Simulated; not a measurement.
# Ga6Tb2Si, PBEsol: a self-consistent calculation at fixed positions

Program: an electronic-structure code (development build), plane waves with its own PAW datasets. The cell is a crystal's, with a point defect. It was generated, and needn't be a real material.

## Input

Lengths are in Å, energies in eV and positions fractional. Keys for the starting density, mixing and convergence are left out.

```yaml
crystal:
  lattice:
    - [8.93721, -0.021796, -0.178078]
    - [-0.010898, 4.341815, -0.011895]
    - [-0.089039, -0.011895, 4.450683]
  atoms:
    - { symbol: Ga, position: [0.001147, 0.513949, 0.511099] }
    - { symbol: Ga, position: [0.487247, 0.523716, 0.498342] }
    - { symbol: Ga, position: [0.25233, 0.981022, 0.480156] }
    - { symbol: Ga, position: [0.744616, 0.989491, 0.510281] }
    - { symbol: Ga, position: [0.256606, 0.493446, 0.966065] }
    - { symbol: Ga, position: [0.746335, 0.506727, 0.987353] }
    - { symbol: Tb, position: [0.999469, 0.990086, 0.006207], spin: 6.0 }
    - { symbol: Tb, position: [0.506899, 0.010627, 0.984371], spin: -6.0 }
    - { symbol: Si, position: [0.717653, 0.524353, 0.473318] }
kpoints:
  mp_grid: { grid: [2, 4, 4], shift: [0.5, 0.5, 0.0] }
magnetization:
  spin_polarized: true
scf:
  occupations: { method: fermi_dirac }
hamiltonian:
  pseudopotentials: { kind: paw }
  xc: pbesol
basis:
  ecutwfc: 420
```

## Result

- Free energy: -42755.3320 eV per cell, -4750.5924 eV per atom (its zero depends on the PAW datasets)
- Energy extrapolated to zero smearing: -42755.0896 eV per cell
- Valence electrons: 120
- k-points at the start of the run: 16
- Spin: collinear
- Total spin moment of the cell: about 0.1 μB

Electrons near each atom are the smooth valence density's integral over a sphere (radii in Å: Ga 1.40, Tb 1.40, Si 1.40). The spheres may overlap, only waves up to 11 Å⁻¹ are summed, and the values aren't ionic charges. The spin moments are the program's own, from other spheres that don't overlap.

| Atom | Electrons | Spin moment, μB |
|---|---|---|
| Ga 1 | 12.00 | -0.01 |
| Ga 2 | 12.35 | 0.01 |
| Ga 3 | 11.88 | 0.00 |
| Ga 4 | 12.56 | 0.00 |
| Ga 5 | 11.87 | 0.00 |
| Ga 6 | 12.46 | 0.00 |
| Tb 7 | 16.81 | 5.86 |
| Tb 8 | 16.86 | -5.83 |
| Si 9 | 4.46 | 0.01 |

Long-wave Fourier components of the smooth valence density, as its integral over the cell times exp(-iG·r), in electrons:

| h k l | d, Å | Re | Im |
|---|---|---|---|
| 1 0 0 | 8.932 | -2.04 | 3.15 |
| 2 0 0 | 4.466 | 5.52 | -0.55 |
| 0 0 1 | 4.448 | 5.21 | 3.61 |
| 0 1 0 | 4.342 | 5.39 | 4.80 |
| 1 0 -1 | 4.047 | 0.65 | 0.84 |
| 1 0 1 | 3.920 | -0.04 | -1.35 |
| 1 -1 0 | 3.913 | 0.92 | -1.38 |
| 1 1 0 | 3.897 | 0.01 | 0.75 |
| 2 0 -1 | 3.216 | 6.77 | -0.41 |
| 2 -1 0 | 3.121 | 6.56 | -2.70 |
| 0 1 -1 | 3.116 | 6.17 | -1.26 |
| 2 1 0 | 3.105 | 6.23 | -2.26 |
| 0 1 1 | 3.098 | 6.60 | -6.98 |
| 2 0 1 | 3.090 | 6.23 | -1.79 |

This state isn't known to be the ground state. An open f shell has many self-consistent states, and a run often ends in a higher one.
